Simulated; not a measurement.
# LiBe7S8, r2SCAN: a self-consistent calculation at fixed positions

Program: an electronic-structure code (development build), plane waves with its own PAW datasets. The cell is a crystal's, with a point defect. It was generated, and needn't be a real material.

## Input

Lengths are in Å, energies in eV and positions fractional. Keys for the starting density, mixing and convergence are left out.

```yaml
crystal:
  lattice:
    - [0.0, 4.88801674, 4.88801674]
    - [4.88801674, 0.0, 4.88801674]
    - [4.88801674, 4.88801674, 0.0]
  atoms:
    - { symbol: Li, position: [0.0, 0.0, 0.0] }
    - { symbol: Be, position: [0.0, 0.0, 0.5] }
    - { symbol: Be, position: [0.0, 0.5, 0.0] }
    - { symbol: Be, position: [0.0, 0.5, 0.5] }
    - { symbol: Be, position: [0.5, 0.0, 0.0] }
    - { symbol: Be, position: [0.5, 0.0, 0.5] }
    - { symbol: Be, position: [0.5, 0.5, 0.0] }
    - { symbol: Be, position: [0.5, 0.5, 0.5] }
    - { symbol: S, position: [0.125, 0.125, 0.125], spin: 0.25 }
    - { symbol: S, position: [0.125, 0.125, 0.625], spin: 0.25 }
    - { symbol: S, position: [0.125, 0.625, 0.125], spin: 0.25 }
    - { symbol: S, position: [0.125, 0.625, 0.625] }
    - { symbol: S, position: [0.625, 0.125, 0.125], spin: 0.25 }
    - { symbol: S, position: [0.625, 0.125, 0.625] }
    - { symbol: S, position: [0.625, 0.625, 0.125] }
    - { symbol: S, position: [0.625, 0.625, 0.625] }
kpoints:
  mp_grid: { grid: [3, 3, 3], shift: [0.0, 0.0, 0.0] }
magnetization:
  spin_polarized: true
scf:
  occupations: { method: fermi_dirac }
hamiltonian:
  pseudopotentials: { kind: paw }
  xc: r2scan
basis:
  ecutwfc: 500
```

## Result

- Free energy: -8122.4842 eV per cell, -507.6553 eV per atom (its zero depends on the PAW datasets)
- Energy extrapolated to zero smearing: -8122.4128 eV per cell
- Valence electrons: 65
- k-points at the start of the run: 4
- Spin: collinear, with every site's spin moment under 0.01 μB

Electrons near each atom are the smooth valence density's integral over a sphere (radii in Å: Li 1.40, Be 1.31, S 1.32). The spheres may overlap, only waves up to 11 Å⁻¹ are summed, and the values aren't ionic charges.

| Atom | Electrons |
|---|---|
| Li 1 | 4.05 |
| Be 2 | 2.31 |
| Be 3 | 2.31 |
| Be 4 | 2.31 |
| Be 5 | 2.31 |
| Be 6 | 2.31 |
| Be 7 | 2.31 |
| Be 8 | 2.32 |
| S 9 | 5.53 |
| S 10 | 5.53 |
| S 11 | 5.53 |
| S 12 | 5.58 |
| S 13 | 5.53 |
| S 14 | 5.58 |
| S 15 | 5.58 |
| S 16 | 5.58 |

Long-wave Fourier components of the smooth valence density, as its integral over the cell times exp(-iG·r), in electrons:

| h k l | d, Å | Re | Im |
|---|---|---|---|
| 0 1 0 | 5.644 | 1.23 | -0.06 |
| 1 0 0 | 5.644 | 1.23 | -0.06 |
| 1 1 1 | 5.644 | 1.23 | 0.06 |
| 0 0 1 | 5.644 | 1.23 | -0.06 |
| 0 1 1 | 4.888 | 1.20 | 0.00 |
| 1 0 1 | 4.888 | 1.20 | 0.00 |
| 1 1 0 | 4.888 | 1.20 | 0.00 |
| 1 -1 0 | 3.456 | 1.39 | 0.00 |
| 0 1 -1 | 3.456 | 1.39 | 0.00 |
| 1 0 -1 | 3.456 | 1.39 | 0.00 |
| 1 1 2 | 3.456 | 1.39 | 0.00 |
| 1 2 1 | 3.456 | 1.39 | 0.00 |
| 2 1 1 | 3.456 | 1.39 | 0.00 |
| 0 2 1 | 2.948 | 1.40 | 0.03 |

This state isn't known to be the ground state.
